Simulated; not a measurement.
# Se2Dy5FeCe, PBE +U: a self-consistent calculation at fixed positions

Program: an electronic-structure code (development build), plane waves with its own PAW datasets. The cell is a crystal's, with a point defect. It was generated, and needn't be a real material.

## Input

Lengths are in Å, energies in eV and positions fractional. Keys for the starting density, mixing and convergence are left out.

```yaml
crystal:
  lattice:
    - [7.941731, 0.145892, -0.103902]
    - [-3.844519, 6.874337, 0.059047]
    - [-0.050597, 0.00399, 3.948638]
  atoms:
    - { symbol: Se, position: [0.329503, 0.667868, 0.024166] }
    - { symbol: Se, position: [0.677003, 0.342422, 0.989283] }
    - { symbol: Dy, position: [0.597951, 0.990215, 0.48357], spin: 5.0 }
    - { symbol: Dy, position: [0.388529, 0.405685, 0.501926], spin: 5.0 }
    - { symbol: Dy, position: [0.99729, 0.602088, 0.476419], spin: 5.0 }
    - { symbol: Fe, position: [0.995563, 0.001963, 0.505166], spin: 4.0 }
    - { symbol: Dy, position: [0.234055, 0.008555, 0.026709], spin: -5.0 }
    - { symbol: Dy, position: [0.752878, 0.764731, 0.009054], spin: -5.0 }
    - { symbol: Ce, position: [0.009783, 0.236929, 0.984978], spin: -1.0 }
kpoints:
  mp_grid: { grid: [3, 3, 5], shift: [0.5, 0.0, 0.0] }
magnetization:
  spin_polarized: true
scf:
  occupations: { method: fermi_dirac }
hamiltonian:
  pseudopotentials: { kind: paw }
  xc: pbe
  hubbard:
    sites:
      - { species: Ce, l: f, u_eff: 6.03 }
      - { species: Dy, l: f, u_eff: 5.4 }
      - { species: Fe, l: d, u_eff: 1.9 }
    projectors: all-electron-ortho-atomic
basis:
  ecutwfc: 420
```

## Result

- Free energy: -75020.7973 eV per cell, -8335.6441 eV per atom (its zero depends on the PAW datasets)
- Energy extrapolated to zero smearing: -75020.6600 eV per cell
- Valence electrons: 160
- k-points at the start of the run: 23
- Spin: collinear
- Total spin moment of the cell: about 5.6 μB

Electrons near each atom are the smooth valence density's integral over a sphere (radii in Å: Se 1.40, Dy 1.40, Fe 1.40, Ce 1.40). The spheres may overlap, only waves up to 11 Å⁻¹ are summed, and the values aren't ionic charges. The spin moments are the program's own, from other spheres that don't overlap.

| Atom | Electrons | Spin moment, μB |
|---|---|---|
| Se 1 | 15.11 | -0.02 |
| Se 2 | 15.04 | -0.02 |
| Dy 3 | 17.76 | 5.09 |
| Dy 4 | 17.76 | 5.08 |
| Dy 5 | 17.74 | 5.09 |
| Fe 6 | 15.86 | 1.99 |
| Dy 7 | 17.92 | -5.13 |
| Dy 8 | 17.91 | -5.13 |
| Ce 9 | 9.64 | -1.01 |

Long-wave Fourier components of the smooth valence density, as its integral over the cell times exp(-iG·r), in electrons:

| h k l | d, Å | Re | Im |
|---|---|---|---|
| 1 0 0 | 7.001 | 3.04 | -0.72 |
| 0 1 0 | 6.944 | 8.78 | 9.22 |
| 1 -1 0 | 6.784 | 11.6 | -4.07 |
| 1 1 0 | 4.064 | 3.75 | 9.69 |
| 2 -1 0 | 3.968 | 6.74 | -15.9 |
| 0 0 1 | 3.948 | 3.90 | -6.85 |
| 1 -2 0 | 3.936 | 17.2 | 5.27 |
| 2 0 0 | 3.501 | -2.28 | -0.69 |
| 0 2 0 | 3.472 | 18.7 | 1.82 |
| 1 0 -1 | 3.471 | -5.01 | 0.41 |
| 1 -1 -1 | 3.447 | 0.64 | -11.9 |
| 0 1 1 | 3.436 | 4.04 | 5.00 |
| 0 1 -1 | 3.428 | -5.58 | 7.77 |
| 1 0 1 | 3.408 | -10.7 | 0.80 |

This state isn't known to be the ground state. An open f shell has many self-consistent states, and a run often ends in a higher one.
